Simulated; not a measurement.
# MgCl2O2H4, a composed functional: a self-consistent calculation at fixed positions

Program: an electronic-structure code (development build), plane waves with its own PAW datasets. The cell is a slab in vacuum. It was generated, and needn't be a real material.

## Input

Lengths are in Å, energies in eV and positions fractional. Keys for the starting density, mixing and convergence are left out.

```yaml
crystal:
  lattice:
    - [5.627421, 0.0, 0.0]
    - [-0.836501, -6.503649, 0.0]
    - [0.0, 0.0, 12.712095]
  atoms:
    - { symbol: Mg, position: [0.023841, 0.80098, 0.231387] }
    - { symbol: Cl, position: [0.246288, 0.113958, 0.147204] }
    - { symbol: Cl, position: [0.748797, 0.718284, 0.049907] }
    - { symbol: O, position: [0.7589, 0.210781, 0.028112] }
    - { symbol: O, position: [0.244043, 0.620898, 0.164664] }
    - { symbol: H, position: [0.768534, 0.352721, 0.029464] }
    - { symbol: H, position: [0.576711, 0.193945, 0.062873] }
    - { symbol: H, position: [0.271018, 0.469999, 0.162215] }
    - { symbol: H, position: [0.396518, 0.654251, 0.125453] }
kpoints:
  mp_grid: { grid: [3, 3, 1], shift: [0.5, 0.0, 0.0] }
magnetization:
  spin_polarized: false
scf:
  occupations: { method: gaussian, width: 0.1469 }
  lower_state_search: "off"
hamiltonian:
  pseudopotentials: { kind: paw }
  xc: { exchange: rpw86, correlation: pbe }
basis:
  ecutwfc: 420
```

## Result

- Free energy: -5336.9925 eV per cell, -592.9992 eV per atom (its zero depends on the PAW datasets)
- Energy extrapolated to zero smearing: -5336.9924 eV per cell
- Valence electrons: 40
- k-points at the start of the run: 5
- Spin: not polarised

Electrons near each atom are the smooth valence density's integral over a sphere (radii in Å: Mg 1.40, Cl 1.28, O 0.95, H 0.66). The spheres may overlap, only waves up to 11 Å⁻¹ are summed, and the values aren't ionic charges.

| Atom | Electrons |
|---|---|
| Mg 1 | 8.76 |
| Cl 2 | 6.15 |
| Cl 3 | 6.10 |
| O 4 | 5.88 |
| O 5 | 5.96 |
| H 6 | 1.18 |
| H 7 | 0.78 |
| H 8 | 0.91 |
| H 9 | 0.98 |

Long-wave Fourier components of the smooth valence density, as its integral over the cell times exp(-iG·r), in electrons:

| h k l | d, Å | Re | Im |
|---|---|---|---|
| 0 0 1 | 12.712 | 23.9 | -25.0 |
| 0 1 0 | 6.504 | 2.12 | 7.50 |
| 0 0 2 | 6.356 | -1.55 | -21.1 |
| 0 1 1 | 5.790 | 9.27 | -1.83 |
| 0 1 -1 | 5.790 | -8.53 | 1.59 |
| 1 0 0 | 5.581 | 7.63 | -1.28 |
| 1 0 1 | 5.111 | -7.86 | -2.67 |
| 1 0 -1 | 5.111 | 9.11 | 12.6 |
| 0 1 2 | 4.546 | 1.74 | -9.74 |
| 0 1 -2 | 4.546 | -4.19 | -9.90 |
| 1 -1 0 | 4.531 | -0.01 | -6.84 |
| 1 -1 1 | 4.268 | -7.78 | -1.89 |
| 1 -1 -1 | 4.268 | 5.73 | 0.63 |
| 0 0 3 | 4.237 | -5.82 | -2.67 |

This state isn't known to be the ground state.
